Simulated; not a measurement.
# PdCl4Cs2, PBE: a self-consistent calculation at fixed positions

Program: an electronic-structure code (development build), plane waves with its own PAW datasets. The cell is a known structure type with other elements put in, at an estimated volume. It was generated, and needn't be a real material.

## Input

Lengths are in Å, energies in eV and positions fractional. Keys for the starting density, mixing and convergence are left out.

```yaml
crystal:
  lattice:
    - [7.309881, 0.0, 0.0]
    - [0.0, 7.309881, 0.0]
    - [0.0, 0.0, 4.251136]
  atoms:
    - { symbol: Pd, position: [0.0, 0.0, 0.0] }
    - { symbol: Cl, position: [0.23, 0.23, 0.0] }
    - { symbol: Cl, position: [0.77, 0.23, 0.0] }
    - { symbol: Cl, position: [0.77, 0.77, 0.0] }
    - { symbol: Cl, position: [0.23, 0.77, 0.0] }
    - { symbol: Cs, position: [0.5, 0.0, 0.5] }
    - { symbol: Cs, position: [0.0, 0.5, 0.5] }
kpoints:
  mp_grid: { grid: [3, 3, 4], shift: [0.0, 0.0, 0.5] }
magnetization:
  spin_polarized: false
scf:
  occupations: { method: fermi_dirac }
  lower_state_search: "off"
hamiltonian:
  pseudopotentials: { kind: paw }
  xc: pbe
basis:
  ecutwfc: 420
```

## Result

- Free energy: -22641.8963 eV per cell, -3234.5566 eV per atom (its zero depends on the PAW datasets)
- Energy extrapolated to zero smearing: -22641.8957 eV per cell
- Valence electrons: 64
- k-points at the start of the run: 6
- Spin: not polarised

Electrons near each atom are the smooth valence density's integral over a sphere (radii in Å: Pd 1.40, Cl 1.28, Cs 1.40). The spheres may overlap, only waves up to 11 Å⁻¹ are summed, and the values aren't ionic charges.

| Atom | Electrons |
|---|---|
| Pd 1 | 17.22 |
| Cl 2 | 6.23 |
| Cl 3 | 6.23 |
| Cl 4 | 6.23 |
| Cl 5 | 6.23 |
| Cs 6 | 6.72 |
| Cs 7 | 6.72 |

Long-wave Fourier components of the smooth valence density, as its integral over the cell times exp(-iG·r), in electrons:

| h k l | d, Å | Re | Im |
|---|---|---|---|
| 0 1 0 | 7.310 | 19.7 | 0.00 |
| 1 0 0 | 7.310 | 19.7 | 0.00 |
| 1 1 0 | 5.169 | 3.59 | 0.00 |
| 1 -1 0 | 5.169 | 3.59 | 0.00 |
| 0 0 1 | 4.251 | 24.2 | 0.00 |
| 0 1 1 | 3.675 | 15.4 | 0.00 |
| 0 1 -1 | 3.675 | 15.4 | 0.00 |
| 1 0 1 | 3.675 | 15.4 | 0.00 |
| 1 0 -1 | 3.675 | 15.4 | 0.00 |
| 0 2 0 | 3.655 | 4.34 | 0.00 |
| 2 0 0 | 3.655 | 4.34 | 0.00 |
| 1 1 1 | 3.283 | 19.6 | 0.00 |
| 1 1 -1 | 3.283 | 19.6 | 0.00 |
| 1 -1 1 | 3.283 | 19.6 | 0.00 |

This state isn't known to be the ground state.
